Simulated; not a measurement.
# Ir2LiO6Ag3, PBE: a self-consistent calculation at fixed positions

Program: an electronic-structure code (development build), plane waves with its own PAW datasets. The cell is strained, with displaced atoms. It was generated, and needn't be a real material.

## Input

Lengths are in Å, energies in eV and positions fractional. Keys for the starting density, mixing and convergence are left out.

```yaml
crystal:
  lattice:
    - [2.664264, 4.612274, -0.000198]
    - [2.662711, -4.611377, 0.005688]
    - [1.80678, 0.004325, -6.308921]
  atoms:
    - { symbol: Ir, position: [0.355867, 0.692951, 0.99067] }
    - { symbol: Ir, position: [0.668223, 0.317383, 0.99141] }
    - { symbol: Li, position: [0.985588, 0.99893, 0.999935] }
    - { symbol: O, position: [0.380455, 0.412277, 0.810175] }
    - { symbol: O, position: [0.581262, 0.57322, 0.203187] }
    - { symbol: O, position: [0.669199, 0.028176, 0.838989] }
    - { symbol: O, position: [0.919689, 0.27568, 0.145108] }
    - { symbol: O, position: [0.246337, 0.954808, 0.147183] }
    - { symbol: O, position: [0.034493, 0.706826, 0.845642] }
    - { symbol: Ag, position: [0.800399, 0.180819, 0.528502] }
    - { symbol: Ag, position: [0.130002, 0.836471, 0.505662] }
    - { symbol: Ag, position: [0.489344, 0.492369, 0.494558] }
kpoints:
  mp_grid: { grid: [4, 4, 3], shift: [0.0, 0.5, 0.5] }
magnetization:
  spin_polarized: false
scf:
  occupations: { method: fermi_dirac }
  lower_state_search: "off"
hamiltonian:
  pseudopotentials: { kind: paw }
  xc: pbe
basis:
  ecutwfc: 420
```

## Result

- Free energy: -50241.8206 eV per cell, -4186.8184 eV per atom (its zero depends on the PAW datasets)
- Energy extrapolated to zero smearing: -50241.6936 eV per cell
- Valence electrons: 130
- k-points at the start of the run: 24
- Spin: not polarised

Electrons near each atom are the smooth valence density's integral over a sphere (radii in Å: Ir 1.40, Li 1.40, O 0.95, Ag 1.40). The spheres may overlap, only waves up to 11 Å⁻¹ are summed, and the values aren't ionic charges.

| Atom | Electrons |
|---|---|
| Ir 1 | 16.50 |
| Ir 2 | 16.43 |
| Li 3 | 3.61 |
| O 4 | 5.63 |
| O 5 | 5.66 |
| O 6 | 5.95 |
| O 7 | 5.68 |
| O 8 | 5.62 |
| O 9 | 5.66 |
| Ag 10 | 18.09 |
| Ag 11 | 17.98 |
| Ag 12 | 18.50 |

Long-wave Fourier components of the smooth valence density, as its integral over the cell times exp(-iG·r), in electrons:

| h k l | d, Å | Re | Im |
|---|---|---|---|
| 0 0 1 | 6.311 | -2.28 | 4.96 |
| 1 -1 0 | 4.612 | -12.2 | -4.11 |
| 0 1 0 | 4.478 | -9.74 | -1.20 |
| 1 0 0 | 4.478 | -13.1 | 3.34 |
| 1 0 1 | 4.154 | -11.3 | -1.18 |
| 0 1 1 | 4.151 | -4.43 | 2.80 |
| 1 -1 1 | 3.726 | -16.1 | -0.54 |
| 1 -1 -1 | 3.721 | -10.4 | 8.50 |
| 0 1 -1 | 3.299 | -4.26 | -0.13 |
| 1 0 -1 | 3.297 | -6.84 | -1.31 |
| 0 0 2 | 3.155 | 47.4 | -2.26 |
| 1 0 2 | 2.933 | -2.94 | -3.91 |
| 0 1 2 | 2.930 | -9.67 | -5.68 |
| 1 1 1 | 2.639 | -32.7 | -8.07 |

This state isn't known to be the ground state.
